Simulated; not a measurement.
# Ni2Te2, a composed functional: a self-consistent calculation at fixed positions

Program: an electronic-structure code (development build), plane waves with its own PAW datasets. The cell is a known structure type with other elements put in, at an estimated volume. It was generated, and needn't be a real material.

## Input

Lengths are in Å, energies in eV and positions fractional. Keys for the starting density, mixing and convergence are left out.

```yaml
crystal:
  lattice:
    - [3.88179325, 0.0, 0.0]
    - [-1.94089612, 3.36173304, 0.0]
    - [-1.94089612, 1.12057802, 6.52352787]
  atoms:
    - { symbol: Ni, position: [0.37, 0.63, 0.11], spin: 2.0 }
    - { symbol: Ni, position: [0.63, 0.37, 0.89], spin: 2.0 }
    - { symbol: Te, position: [0.098, 0.902, 0.294] }
    - { symbol: Te, position: [0.902, 0.098, 0.706] }
kpoints:
  mp_grid: { grid: [5, 5, 3], shift: [0, 0, 0] }
magnetization:
  spin_polarized: true
scf:
  occupations: { method: fermi_dirac }
hamiltonian:
  pseudopotentials: { kind: paw }
  xc: { exchange: pbesol, correlation: pbesol, exx: { coeff: 0.226 } }
basis:
  ecutwfc: 420
```

## Result

- Free energy: -25473.9593 eV per cell, -6368.4898 eV per atom (its zero depends on the PAW datasets)
- Energy extrapolated to zero smearing: -25473.9481 eV per cell
- Valence electrons: 68
- k-points at the start of the run: 24
- Spin: collinear
- Total spin moment of the cell: about 0.0 μB

Electrons near each atom are the smooth valence density's integral over a sphere (radii in Å: Ni 1.38, Te 1.40). The spheres may overlap, only waves up to 11 Å⁻¹ are summed, and the values aren't ionic charges. The spin moments are the program's own, from other spheres that don't overlap.

| Atom | Electrons | Spin moment, μB |
|---|---|---|
| Ni 1 | 17.61 | -0.61 |
| Ni 2 | 17.61 | 0.61 |
| Te 3 | 14.09 | 0.01 |
| Te 4 | 14.09 | -0.01 |

Long-wave Fourier components of the smooth valence density, as its integral over the cell times exp(-iG·r), in electrons:

| h k l | d, Å | Re | Im |
|---|---|---|---|
| 0 0 1 | 6.524 | 18.3 | 0.00 |
| 1 -1 -1 | 3.313 | -2.97 | 0.00 |
| 0 1 0 | 3.313 | -2.97 | 0.00 |
| 1 0 0 | 3.313 | -2.97 | 0.00 |
| 0 0 2 | 3.262 | -11.9 | 0.00 |
| 0 1 1 | 3.179 | 4.81 | 0.00 |
| 1 -1 0 | 3.179 | 4.82 | 0.00 |
| 1 0 -1 | 3.179 | 4.81 | 0.00 |
| 1 0 1 | 2.771 | -39.5 | 0.00 |
| 1 -1 -2 | 2.771 | -39.4 | 0.00 |
| 0 1 -1 | 2.771 | -39.5 | 0.00 |
| 0 1 2 | 2.550 | -1.22 | 0.00 |
| 1 0 -2 | 2.550 | -1.22 | 0.00 |
| 1 -1 1 | 2.550 | -1.21 | 0.00 |

This state isn't known to be the ground state.
